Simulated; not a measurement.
# Eu2As2Ag2, PBE: a self-consistent calculation at fixed positions

Program: an electronic-structure code (development build), plane waves with its own PAW datasets. The cell is disordered. It was generated, and needn't be a real material.

## Input

Lengths are in Å, energies in eV and positions fractional. Keys for the starting density, mixing and convergence are left out.

```yaml
crystal:
  lattice:
    - [5.810654, -1.273926, 0.17101]
    - [-0.133265, 5.200943, 0.281397]
    - [-0.316229, 0.477852, 5.000242]
  atoms:
    - { symbol: Eu, position: [0.393783, 0.752113, 0.092426] }
    - { symbol: Eu, position: [0.007745, 0.63194, 0.576332] }
    - { symbol: As, position: [0.092967, 0.191714, 0.286752] }
    - { symbol: As, position: [0.374434, 0.271064, 0.76535] }
    - { symbol: Ag, position: [0.727341, 0.377239, 0.107599] }
    - { symbol: Ag, position: [0.807931, 0.049175, 0.759373] }
kpoints:
  mp_grid: { grid: [3, 4, 4], shift: [0.5, 0.0, 0.5] }
magnetization:
  spin_polarized: false
scf:
  occupations: { method: fermi_dirac }
  lower_state_search: "off"
hamiltonian:
  pseudopotentials: { kind: paw }
  xc: pbe
basis:
  ecutwfc: 420
```

## Result

- Free energy: -42414.7044 eV per cell, -7069.1174 eV per atom (its zero depends on the PAW datasets)
- Energy extrapolated to zero smearing: -42413.8634 eV per cell
- Valence electrons: 102
- k-points at the start of the run: 24
- Spin: not polarised

Electrons near each atom are the smooth valence density's integral over a sphere (radii in Å: Eu 1.40, As 1.40, Ag 1.40). The spheres may overlap, only waves up to 11 Å⁻¹ are summed, and the values aren't ionic charges.

| Atom | Electrons |
|---|---|
| Eu 1 | 14.77 |
| Eu 2 | 14.81 |
| As 3 | 13.96 |
| As 4 | 13.91 |
| Ag 5 | 18.14 |
| Ag 6 | 18.06 |

Long-wave Fourier components of the smooth valence density, as its integral over the cell times exp(-iG·r), in electrons:

| h k l | d, Å | Re | Im |
|---|---|---|---|
| 1 0 0 | 5.780 | 8.37 | 6.27 |
| 0 1 0 | 5.011 | -2.13 | -17.7 |
| 0 0 1 | 4.975 | 11.2 | 5.18 |
| 1 -1 0 | 4.314 | -5.21 | 3.54 |
| 0 1 1 | 3.811 | -0.04 | 6.60 |
| 1 0 -1 | 3.805 | -15.8 | 8.01 |
| 1 0 1 | 3.737 | -28.1 | 6.42 |
| 1 -1 -1 | 3.503 | -6.40 | -2.31 |
| 1 1 0 | 3.414 | 10.1 | 0.20 |
| 0 1 -1 | 3.304 | -2.62 | -14.8 |
| 1 -1 1 | 3.060 | -5.95 | 8.76 |
| 1 1 1 | 2.935 | -20.9 | -23.5 |
| 2 0 0 | 2.890 | -5.74 | 13.7 |
| 2 -1 0 | 2.801 | 1.85 | -9.72 |

This state isn't known to be the ground state.
